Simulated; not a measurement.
# TeRb2Br6, HSE06: a self-consistent calculation at fixed positions

Program: an electronic-structure code (development build), plane waves with its own PAW datasets. The cell is a known structure type with other elements put in, then strained and with its atoms displaced. It was generated, and needn't be a real material.

## Input

Lengths are in Å, energies in eV and positions fractional. Keys for the starting density, mixing and convergence are left out.

```yaml
crystal:
  lattice:
    - [0.015988, 7.607903, -0.016395]
    - [7.61484, 0.015988, -0.042859]
    - [3.84572, 3.823538, -5.436099]
  atoms:
    - { symbol: Te, position: [0.977177, 0.964724, 0.017081] }
    - { symbol: Rb, position: [0.200688, 0.744223, 0.52718] }
    - { symbol: Rb, position: [0.739624, 0.265942, 0.508523] }
    - { symbol: Br, position: [0.254578, 0.269073, 0.474639] }
    - { symbol: Br, position: [0.777449, 0.715376, 0.50362] }
    - { symbol: Br, position: [0.279338, 0.295487, 0.946741] }
    - { symbol: Br, position: [0.278746, 0.757831, 0.941492] }
    - { symbol: Br, position: [0.799457, 0.735008, 0.938253] }
    - { symbol: Br, position: [0.779058, 0.243547, 0.012547] }
kpoints:
  mp_grid: { grid: [2, 2, 2], shift: [0, 0, 0] }
magnetization:
  spin_polarized: false
scf:
  occupations: { method: fermi_dirac }
hamiltonian:
  pseudopotentials: { kind: paw }
  xc: hse06
basis:
  ecutwfc: 420
```

## Result

The hybrid ran on the mesh above. Its free energy and density were then corrected to a 3×3×4 mesh, by adding the change that a PBE run showed between the two meshes.

- Free energy: -30242.6880 eV per cell, -3360.2987 eV per atom (its zero depends on the PAW datasets)
- Valence electrons: 76
- k-points at the start of the run: 8
- Spin: not polarised

Electrons near each atom are the smooth valence density's integral over a sphere (radii in Å: Te 1.40, Rb 1.40, Br 1.40). The spheres may overlap, only waves up to 11 Å⁻¹ are summed, and the values aren't ionic charges.

| Atom | Electrons |
|---|---|
| Te 1 | 13.74 |
| Rb 2 | 7.46 |
| Rb 3 | 7.44 |
| Br 4 | 6.03 |
| Br 5 | 6.08 |
| Br 6 | 6.02 |
| Br 7 | 6.06 |
| Br 8 | 6.07 |
| Br 9 | 6.09 |

Long-wave Fourier components of the smooth valence density, as its integral over the cell times exp(-iG·r), in electrons:

| h k l | d, Å | Re | Im |
|---|---|---|---|
| 0 1 1 | 6.259 | 10.1 | 0.76 |
| 1 0 1 | 6.234 | 13.8 | 0.38 |
| 1 0 0 | 6.210 | 16.7 | 1.65 |
| 0 1 0 | 6.193 | 8.65 | 2.92 |
| 0 0 1 | 5.406 | 9.22 | 4.73 |
| 1 1 1 | 5.393 | 9.83 | 2.26 |
| 1 -1 0 | 5.371 | 9.81 | -5.16 |
| 1 1 2 | 3.839 | 13.2 | -2.06 |
| 1 -1 -1 | 3.820 | 12.2 | 4.29 |
| 0 2 1 | 3.807 | 12.9 | 0.63 |
| 2 0 1 | 3.804 | 12.9 | 6.44 |
| 1 -1 1 | 3.801 | 13.5 | 1.64 |
| 1 1 0 | 3.797 | 12.7 | 7.22 |
| 0 1 2 | 3.272 | 6.59 | -1.61 |

This state isn't known to be the ground state.
